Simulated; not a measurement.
# In2S4Gd2, PBE: a self-consistent calculation at fixed positions

Program: an electronic-structure code (development build), plane waves with its own PAW datasets. The cell is a known structure type with other elements put in, at an estimated volume. It was generated, and needn't be a real material.

## Input

Lengths are in Å, energies in eV and positions fractional. Keys for the starting density, mixing and convergence are left out.

```yaml
crystal:
  lattice:
    - [-3.88031234, 3.88031234, 3.28796804]
    - [3.88031234, -3.88031234, 3.28796804]
    - [3.88031234, 3.88031234, -3.28796804]
  atoms:
    - { symbol: In, position: [0.75, 0.25, 0.5] }
    - { symbol: In, position: [0.25, 0.75, 0.5] }
    - { symbol: S, position: [0.674, 0.174, 0.848] }
    - { symbol: S, position: [0.174, 0.326, 0.5] }
    - { symbol: S, position: [0.326, 0.826, 0.152] }
    - { symbol: S, position: [0.826, 0.674, 0.5] }
    - { symbol: Gd, position: [0.25, 0.25, 0.0] }
    - { symbol: Gd, position: [0.75, 0.75, 0.0] }
kpoints:
  mp_grid: { grid: [4, 4, 4], shift: [0.0, 0.0, 0.0] }
magnetization:
  spin_polarized: true
scf:
  occupations: { method: fermi_dirac }
hamiltonian:
  pseudopotentials: { kind: paw }
  xc: pbe
basis:
  ecutwfc: 420
```

## Result

- Free energy: -33473.6776 eV per cell, -4184.2097 eV per atom (its zero depends on the PAW datasets)
- Energy extrapolated to zero smearing: -33473.4976 eV per cell
- Valence electrons: 86
- k-points at the start of the run: 36 (the crystal's symmetry wasn't imposed)
- Spin: collinear
- Total spin moment of the cell: about 0.0 μB

Electrons near each atom are the smooth valence density's integral over a sphere (radii in Å: In 1.40, S 1.32, Gd 1.40). The spheres may overlap, only waves up to 11 Å⁻¹ are summed, and the values aren't ionic charges. The spin moments are the program's own, from other spheres that don't overlap.

| Atom | Electrons | Spin moment, μB |
|---|---|---|
| In 1 | 11.59 | 0.00 |
| In 2 | 11.59 | 0.00 |
| S 3 | 5.31 | 0.00 |
| S 4 | 5.31 | 0.00 |
| S 5 | 5.31 | 0.00 |
| S 6 | 5.31 | 0.00 |
| Gd 7 | 15.69 | -6.78 |
| Gd 8 | 15.69 | 6.78 |

Long-wave Fourier components of the smooth valence density, as its integral over the cell times exp(-iG·r), in electrons:

| h k l | d, Å | Re | Im |
|---|---|---|---|
| 0 0 1 | 5.488 | 4.13 | 0.00 |
| 1 -1 0 | 5.488 | 4.13 | 0.00 |
| 1 -1 1 | 3.880 | 34.8 | 0.00 |
| 1 -1 -1 | 3.880 | 34.8 | 0.00 |
| 1 1 -1 | 3.288 | -26.1 | 0.00 |
| 1 0 1 | 3.069 | -7.98 | 0.00 |
| 1 -2 1 | 3.069 | 7.98 | 0.00 |
| 0 1 1 | 3.069 | 7.98 | 0.00 |
| 0 1 -2 | 3.069 | -7.98 | 0.00 |
| 1 0 -2 | 3.069 | 7.98 | 0.00 |
| 1 -2 0 | 3.069 | -7.98 | 0.00 |
| 2 -1 0 | 3.069 | 7.98 | 0.00 |
| 2 -1 -1 | 3.069 | -7.98 | 0.00 |
| 0 2 -1 | 2.820 | -7.26 | 0.00 |

This state isn't known to be the ground state.
